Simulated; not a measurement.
# Na2Br2, PBE: a self-consistent calculation at fixed positions

Program: an electronic-structure code (development build), plane waves with its own PAW datasets. The cell is disordered. It was generated, and needn't be a real material.

## Input

Lengths are in Å, energies in eV and positions fractional. Keys for the starting density, mixing and convergence are left out.

```yaml
crystal:
  lattice:
    - [5.545219, 0.580692, -0.146687]
    - [-0.793037, 3.928669, 0.077314]
    - [-0.252947, 0.107709, 4.961798]
  atoms:
    - { symbol: Na, position: [0.034719, 0.159369, 0.468515] }
    - { symbol: Na, position: [0.86385, 0.651627, 0.968491] }
    - { symbol: Br, position: [0.357833, 0.685884, 0.759287] }
    - { symbol: Br, position: [0.482618, 0.121013, 0.163477] }
kpoints:
  mp_grid: { grid: [3, 5, 4], shift: [0.0, 0.0, 0.0] }
magnetization:
  spin_polarized: false
scf:
  occupations: { method: fermi_dirac }
  lower_state_search: "off"
hamiltonian:
  pseudopotentials: { kind: paw }
  xc: pbe
basis:
  ecutwfc: 420
```

## Result

- Free energy: -8541.6665 eV per cell, -2135.4166 eV per atom (its zero depends on the PAW datasets)
- Energy extrapolated to zero smearing: -8541.6549 eV per cell
- Valence electrons: 32
- k-points at the start of the run: 31
- Spin: not polarised

Electrons near each atom are the smooth valence density's integral over a sphere (radii in Å: Na 1.40, Br 1.40). The spheres may overlap, only waves up to 11 Å⁻¹ are summed, and the values aren't ionic charges.

| Atom | Electrons |
|---|---|
| Na 1 | 8.21 |
| Na 2 | 8.20 |
| Br 3 | 6.11 |
| Br 4 | 6.09 |

Long-wave Fourier components of the smooth valence density, as the integral over the cell of the density times exp(-iG·r), in electrons:

| h k l | d, Å | Re | Im |
|---|---|---|---|
| 1 0 0 | 5.538 | 3.74 | -0.75 |
| 0 0 1 | 4.951 | 2.85 | 0.70 |
| 0 1 0 | 3.987 | 1.07 | 0.76 |
| 1 0 -1 | 3.827 | -6.10 | 5.95 |
| 1 0 1 | 3.569 | -2.86 | 6.93 |
| 1 -1 0 | 3.386 | 2.55 | -1.45 |
| 0 1 1 | 3.174 | -13.4 | 5.33 |
| 1 1 0 | 3.103 | -3.82 | -4.53 |
| 0 1 -1 | 3.041 | 0.32 | 14.4 |
| 1 -1 -1 | 2.906 | -2.12 | -11.3 |
| 2 0 0 | 2.769 | 6.59 | 6.28 |
| 1 -1 1 | 2.696 | -5.10 | -11.7 |
| 1 1 -1 | 2.636 | -9.39 | 5.24 |
| 1 1 1 | 2.623 | -8.64 | 8.84 |

This state isn't known to be the ground state.
